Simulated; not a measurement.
# TiRb2Cl6, a composed functional: a self-consistent calculation at fixed positions

Program: an electronic-structure code (development build), plane waves with its own PAW datasets. The cell is disordered. It was generated, and needn't be a real material.

## Input

Lengths are in Å, energies in eV and positions fractional. Keys for the starting density, mixing and convergence are left out.

```yaml
crystal:
  lattice:
    - [6.031702, 0.425793, -0.596367]
    - [-0.180545, 6.557929, 0.247288]
    - [0.8607, -0.347293, 6.472887]
  atoms:
    - { symbol: Ti, position: [0.984987, 0.007382, 0.573374] }
    - { symbol: Rb, position: [0.481759, 0.240494, 0.330714] }
    - { symbol: Rb, position: [0.189678, 0.749536, 0.087365] }
    - { symbol: Cl, position: [0.964609, 0.431198, 0.411859] }
    - { symbol: Cl, position: [0.689542, 0.765112, 0.307859] }
    - { symbol: Cl, position: [0.247823, 0.627114, 0.597023] }
    - { symbol: Cl, position: [0.622331, 0.206411, 0.816147] }
    - { symbol: Cl, position: [0.718272, 0.537454, 0.989089] }
    - { symbol: Cl, position: [0.561823, 0.84456, 0.697458] }
kpoints:
  mp_grid: { grid: [3, 3, 3], shift: [0.0, 0.0, 0.0] }
magnetization:
  spin_polarized: false
scf:
  occupations: { method: methfessel_paxton, width: 0.0398 }
  lower_state_search: "off"
hamiltonian:
  pseudopotentials: { kind: paw }
  xc: { exchange: { rpbe: 0.79, slater: 0.21 }, correlation: vwn5 }
total_charge: -1
basis:
  ecutwfc: 420
```

## Result

- Free energy: -15619.6381 eV per cell, -1735.5153 eV per atom (its zero depends on the PAW datasets)
- Energy extrapolated to zero smearing: -15619.6380 eV per cell
- Valence electrons: 73
- k-points at the start of the run: 14
- Spin: not polarised

Electrons near each atom are the smooth valence density's integral over a sphere (radii in Å: Ti 1.40, Rb 1.40, Cl 1.28). The spheres may overlap, only waves up to 11 Å⁻¹ are summed, and the values aren't ionic charges.

| Atom | Electrons |
|---|---|
| Ti 1 | 10.44 |
| Rb 2 | 7.49 |
| Rb 3 | 7.49 |
| Cl 4 | 6.27 |
| Cl 5 | 6.27 |
| Cl 6 | 6.28 |
| Cl 7 | 6.22 |
| Cl 8 | 6.24 |
| Cl 9 | 6.25 |

Long-wave Fourier components of the smooth valence density, as its integral over the cell times exp(-iG·r), in electrons:

| h k l | d, Å | Re | Im |
|---|---|---|---|
| 0 1 0 | 6.559 | 0.59 | 8.13 |
| 0 0 1 | 6.535 | -12.5 | 0.78 |
| 1 0 0 | 6.069 | -1.58 | 7.03 |
| 0 1 -1 | 4.678 | -7.11 | -4.14 |
| 0 1 1 | 4.582 | -7.13 | 10.8 |
| 1 1 0 | 4.545 | 6.21 | 4.16 |
| 1 0 1 | 4.516 | -9.41 | 1.52 |
| 1 0 -1 | 4.381 | -6.76 | 3.19 |
| 1 -1 0 | 4.369 | -3.85 | -2.00 |
| 1 1 1 | 3.747 | 0.83 | 5.06 |
| 1 1 -1 | 3.716 | 1.18 | -11.3 |
| 1 -1 1 | 3.693 | -13.2 | -12.4 |
| 1 -1 -1 | 3.574 | 0.91 | -8.76 |
| 0 2 0 | 3.279 | -4.15 | -1.46 |

This state isn't known to be the ground state.
